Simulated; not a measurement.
# Mn2C4N4S4, r2SCAN +U: a self-consistent calculation at fixed positions

Program: an electronic-structure code (development build), plane waves with its own PAW datasets. The cell is a known structure type with other elements put in, then strained and with its atoms displaced. It was generated, and needn't be a real material.

## Input

Lengths are in Å, energies in eV and positions fractional. Keys for the starting density, mixing and convergence are left out.

```yaml
crystal:
  lattice:
    - [-1.486454, 3.653834, 6.110592]
    - [5.518633, -1.913353, 0.210631]
    - [1.407877, 3.776359, -6.208672]
  atoms:
    - { symbol: Mn, position: [0.015636, 0.012929, 0.995628], spin: 4.5 }
    - { symbol: Mn, position: [0.511499, 0.985698, 0.529191], spin: -4.5 }
    - { symbol: C, position: [0.493556, 0.498018, 0.279031] }
    - { symbol: C, position: [0.002454, 0.511826, 0.776123] }
    - { symbol: C, position: [0.993745, 0.480636, 0.235061] }
    - { symbol: C, position: [0.523983, 0.501753, 0.749113] }
    - { symbol: "N", position: [0.025121, 0.705372, 0.84198] }
    - { symbol: "N", position: [0.521057, 0.708031, 0.353299] }
    - { symbol: "N", position: [0.480505, 0.266399, 0.645631] }
    - { symbol: "N", position: [0.013636, 0.308974, 0.183083] }
    - { symbol: S, position: [0.445593, 0.232024, 0.179677] }
    - { symbol: S, position: [0.936041, 0.225924, 0.659678] }
    - { symbol: S, position: [0.047779, 0.779192, 0.307425] }
    - { symbol: S, position: [0.556444, 0.803312, 0.832024] }
kpoints:
  mp_grid: { grid: [3, 4, 3], shift: [0.0, 0.0, 0.5] }
magnetization:
  spin_polarized: true
scf:
  occupations: { method: fermi_dirac, width: 0.029 }
hamiltonian:
  pseudopotentials: { kind: paw }
  xc: r2scan
  hubbard:
    sites: [{ species: Mn, l: d, u_eff: 1.12 }]
    projectors: all-electron-ortho-atomic
basis:
  ecutwfc: 500
```

## Result

- Free energy: -13974.5522 eV per cell, -998.1823 eV per atom (its zero depends on the PAW datasets)
- Energy extrapolated to zero smearing: -13974.5522 eV per cell
- Valence electrons: 90
- k-points at the start of the run: 19
- Spin: collinear
- Total spin moment of the cell: about 0.0 μB

Electrons near each atom are the smooth valence density's integral over a sphere (radii in Å: Mn 1.40, C 1.06, N 1.02, S 1.32). The spheres may overlap, only waves up to 11 Å⁻¹ are summed, and the values aren't ionic charges. The spin moments are the program's own, from other spheres that don't overlap.

| Atom | Electrons | Spin moment, μB |
|---|---|---|
| Mn 1 | 13.91 | 4.14 |
| Mn 2 | 14.21 | -3.85 |
| C 3 | 4.68 | -0.02 |
| C 4 | 4.87 | 0.01 |
| C 5 | 4.89 | 0.01 |
| C 6 | 3.86 | -0.10 |
| N 7 | 5.40 | 0.00 |
| N 8 | 5.19 | 0.01 |
| N 9 | 4.87 | 0.08 |
| N 10 | 5.40 | 0.00 |
| S 11 | 5.85 | -0.01 |
| S 12 | 5.65 | 0.00 |
| S 13 | 5.63 | 0.00 |
| S 14 | 5.49 | -0.02 |

Long-wave Fourier components of the smooth valence density, as the integral over the cell of the density times exp(-iG·r), in electrons:

| h k l | d, Å | Re | Im |
|---|---|---|---|
| 0 0 1 | 6.313 | -0.66 | 1.75 |
| 1 0 -1 | 6.204 | 34.8 | -0.36 |
| 1 0 0 | 5.863 | 0.06 | -0.47 |
| 0 1 0 | 5.394 | 12.0 | -0.26 |
| 1 -1 0 | 5.055 | -0.78 | 1.57 |
| 0 1 -1 | 4.620 | 0.95 | -4.61 |
| 1 -1 -1 | 4.535 | 21.6 | 1.17 |
| 0 1 1 | 3.725 | -1.03 | 3.25 |
| 1 1 -1 | 3.725 | 18.8 | 0.94 |
| 1 0 -2 | 3.700 | -1.34 | -3.81 |
| 1 -1 1 | 3.539 | 20.2 | -6.12 |
| 1 0 1 | 3.484 | 22.4 | -4.81 |
| 2 -1 -1 | 3.463 | 0.20 | -1.65 |
| 2 0 -1 | 3.429 | -0.99 | -3.16 |

This state isn't known to be the ground state.
